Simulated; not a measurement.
# F6MoK2, PBE +U: a self-consistent calculation at fixed positions

Program: an electronic-structure code (development build), plane waves with its own PAW datasets. The cell is a known structure type with other elements put in, at an estimated volume. It was generated, and needn't be a real material.

## Input

Lengths are in Å, energies in eV and positions fractional. Keys for the starting density, mixing and convergence are left out.

```yaml
crystal:
  lattice:
    - [2.90757643, 5.03606634, 0.0]
    - [-2.90757643, 5.03606634, 0.0]
    - [0.0, 0.0, 4.56092281]
  symmetry: { detect: false, time_reversal: true }
  atoms:
    - { symbol: F, position: [0.1617, 0.6766, 0.7724] }
    - { symbol: F, position: [0.1617, 0.1617, 0.7724] }
    - { symbol: F, position: [0.6766, 0.1617, 0.7724] }
    - { symbol: F, position: [0.8383, 0.3234, 0.2276] }
    - { symbol: F, position: [0.3234, 0.8383, 0.2276] }
    - { symbol: F, position: [0.8383, 0.8383, 0.2276] }
    - { symbol: Mo, position: [0.0, 0.0, 0.0], spin: 2.0 }
    - { symbol: K, position: [0.3333, 0.3334, 0.3007] }
    - { symbol: K, position: [0.6667, 0.6666, 0.6993] }
kpoints:
  mp_grid: { grid: [4, 4, 4], shift: [0.0, 0.0, 0.0] }
magnetization:
  spin_polarized: true
scf:
  occupations: { method: fermi_dirac }
  lower_state_search: "off"
hamiltonian:
  pseudopotentials: { kind: paw }
  xc: pbe
  hubbard:
    projectors: all-electron-ortho-atomic
    sites: [{ l: d, u: 3.12, j: 0.49, site: 6 }]
basis:
  ecutwfc: 420
```

## Result

- Free energy: -12887.1951 eV per cell, -1431.9106 eV per atom (its zero depends on the PAW datasets)
- Energy extrapolated to zero smearing: -12887.1944 eV per cell
- Valence electrons: 74
- k-points at the start of the run: 36
- Spin: collinear
- Total spin moment of the cell: about 2.0 μB

Electrons near each atom are the smooth valence density's integral over a sphere (radii in Å: F 0.96, Mo 1.40, K 1.40). The spheres may overlap, only waves up to 11 Å⁻¹ are summed, and the values aren't ionic charges. The spin moments are the program's own, from other spheres that don't overlap.

| Atom | Electrons | Spin moment, μB |
|---|---|---|
| F 1 | 6.75 | 0.04 |
| F 2 | 6.75 | 0.04 |
| F 3 | 6.75 | 0.03 |
| F 4 | 6.75 | 0.04 |
| F 5 | 6.75 | 0.03 |
| F 6 | 6.75 | 0.04 |
| Mo 7 | 13.43 | 1.04 |
| K 8 | 7.82 | 0.00 |
| K 9 | 7.82 | 0.00 |

Eigenvalues of the Hubbard occupation matrices (spin up; spin down):

- Mo 7 4d: 0.25 0.30 0.30 0.98 0.98; 0.16 0.17 0.22 0.29 0.29

Long-wave Fourier components of the smooth valence density, as its integral over the cell times exp(-iG·r), in electrons:

| h k l | d, Å | Re | Im |
|---|---|---|---|
| 0 1 0 | 5.036 | 11.6 | 0.00 |
| 1 0 0 | 5.036 | 11.7 | 0.00 |
| 1 1 0 | 5.036 | 11.6 | 0.00 |
| 0 0 1 | 4.561 | 11.4 | 0.00 |
| 0 1 1 | 3.381 | 11.2 | 0.00 |
| 0 1 -1 | 3.381 | 10.9 | 0.00 |
| 1 0 1 | 3.381 | 11.1 | 0.00 |
| 1 0 -1 | 3.381 | 11.0 | 0.00 |
| 1 1 1 | 3.381 | 10.9 | 0.00 |
| 1 1 -1 | 3.381 | 11.2 | 0.00 |
| 1 -1 0 | 2.908 | 6.47 | 0.00 |
| 1 2 0 | 2.908 | 6.33 | 0.00 |
| 2 1 0 | 2.908 | 6.47 | 0.00 |
| 0 2 0 | 2.518 | -12.7 | 0.00 |

This state isn't known to be the ground state.
